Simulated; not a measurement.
# C5O2H12, r2SCAN: a self-consistent calculation at fixed positions

Program: an electronic-structure code (development build), plane waves with its own PAW datasets. The system is an isolated atom, molecule or cluster in a periodic box.

## Input

Lengths are in Å, energies in eV and positions fractional. Keys for the starting density, mixing and convergence are left out.

```yaml
crystal:
  lattice:
    - [13.94127, 0.0, 0.0]
    - [0.0, 16.525334, 0.0]
    - [0.0, 0.0, 16.138728]
  atoms:
    - { symbol: C, position: [0.46170838, 0.395973042, 0.393642278] }
    - { symbol: C, position: [0.558924274, 0.386676504, 0.431876452] }
    - { symbol: O, position: [0.575712422, 0.452931472, 0.488876209] }
    - { symbol: C, position: [0.524815866, 0.442345252, 0.562323239] }
    - { symbol: C, position: [0.434954089, 0.489070221, 0.562479727] }
    - { symbol: O, position: [0.458265248, 0.574661224, 0.542706226] }
    - { symbol: C, position: [0.493137678, 0.611997866, 0.615108167] }
    - { symbol: H, position: [0.442900831, 0.457757505, 0.383219228] }
    - { symbol: H, position: [0.457437935, 0.364260425, 0.335098515] }
    - { symbol: H, position: [0.406519009, 0.371536596, 0.436254098] }
    - { symbol: H, position: [0.612082433, 0.388282553, 0.381328844] }
    - { symbol: H, position: [0.566126912, 0.32725896, 0.462605771] }
    - { symbol: H, position: [0.507695117, 0.37604572, 0.567545595] }
    - { symbol: H, position: [0.573541831, 0.457201775, 0.613696985] }
    - { symbol: H, position: [0.404907336, 0.487993774, 0.621853156] }
    - { symbol: H, position: [0.387917567, 0.468258853, 0.514711183] }
    - { symbol: H, position: [0.508886335, 0.67274104, 0.600741311] }
    - { symbol: H, position: [0.444848616, 0.603741914, 0.664901485] }
    - { symbol: H, position: [0.559964331, 0.584485275, 0.633065157] }
kpoints:
  mp_grid: { grid: [1, 1, 1], shift: [0.0, 0.0, 0.0] }
magnetization:
  spin_polarized: false
scf:
  occupations: { method: fixed }
  lower_state_search: "off"
hamiltonian:
  pseudopotentials: { kind: paw }
  xc: r2scan
basis:
  ecutwfc: 500
```

## Result

- Free energy: -2586.2863 eV per cell, -136.1203 eV per atom (its zero depends on the PAW datasets)
- Valence electrons: 44
- k-points at the start of the run: 1
- Spin: not polarised

Electrons near each atom are the smooth valence density's integral over a sphere (radii in Å: C 1.06, O 0.95, H 0.66). The spheres may overlap, only waves up to 11 Å⁻¹ are summed, and the values aren't ionic charges.

| Atom | Electrons |
|---|---|
| C 1 | 4.72 |
| C 2 | 4.74 |
| O 3 | 5.99 |
| C 4 | 4.92 |
| C 5 | 4.82 |
| O 6 | 5.94 |
| C 7 | 4.90 |
| H 8 | 0.91 |
| H 9 | 0.89 |
| H 10 | 0.87 |
| H 11 | 0.88 |
| H 12 | 0.88 |
| H 13 | 0.86 |
| H 14 | 0.88 |
| H 15 | 0.95 |
| H 16 | 0.92 |
| H 17 | 0.93 |
| H 18 | 0.94 |
| H 19 | 0.92 |

Long-wave Fourier components of the smooth valence density, as its integral over the cell times exp(-iG·r), in electrons:

| h k l | d, Å | Re | Im |
|---|---|---|---|
| 0 1 0 | 16.525 | -36.9 | -5.46 |
| 0 0 1 | 16.139 | -37.7 | 3.81 |
| 1 0 0 | 13.941 | -40.2 | -0.15 |
| 0 1 1 | 11.546 | 24.9 | 1.26 |
| 0 1 -1 | 11.546 | 38.7 | 8.80 |
| 1 1 0 | 10.656 | 35.7 | 4.90 |
| 1 -1 0 | 10.656 | 31.5 | -4.25 |
| 1 0 1 | 10.550 | 35.4 | -4.02 |
| 1 0 -1 | 10.550 | 33.4 | 3.52 |
| 1 1 1 | 8.892 | -25.6 | -0.28 |
| 1 1 -1 | 8.892 | -36.4 | -8.16 |
| 1 -1 1 | 8.892 | -34.2 | 7.59 |
| 1 -1 -1 | 8.892 | -19.6 | 0.94 |
| 0 2 0 | 8.263 | 19.9 | 8.42 |

This state isn't known to be the ground state.
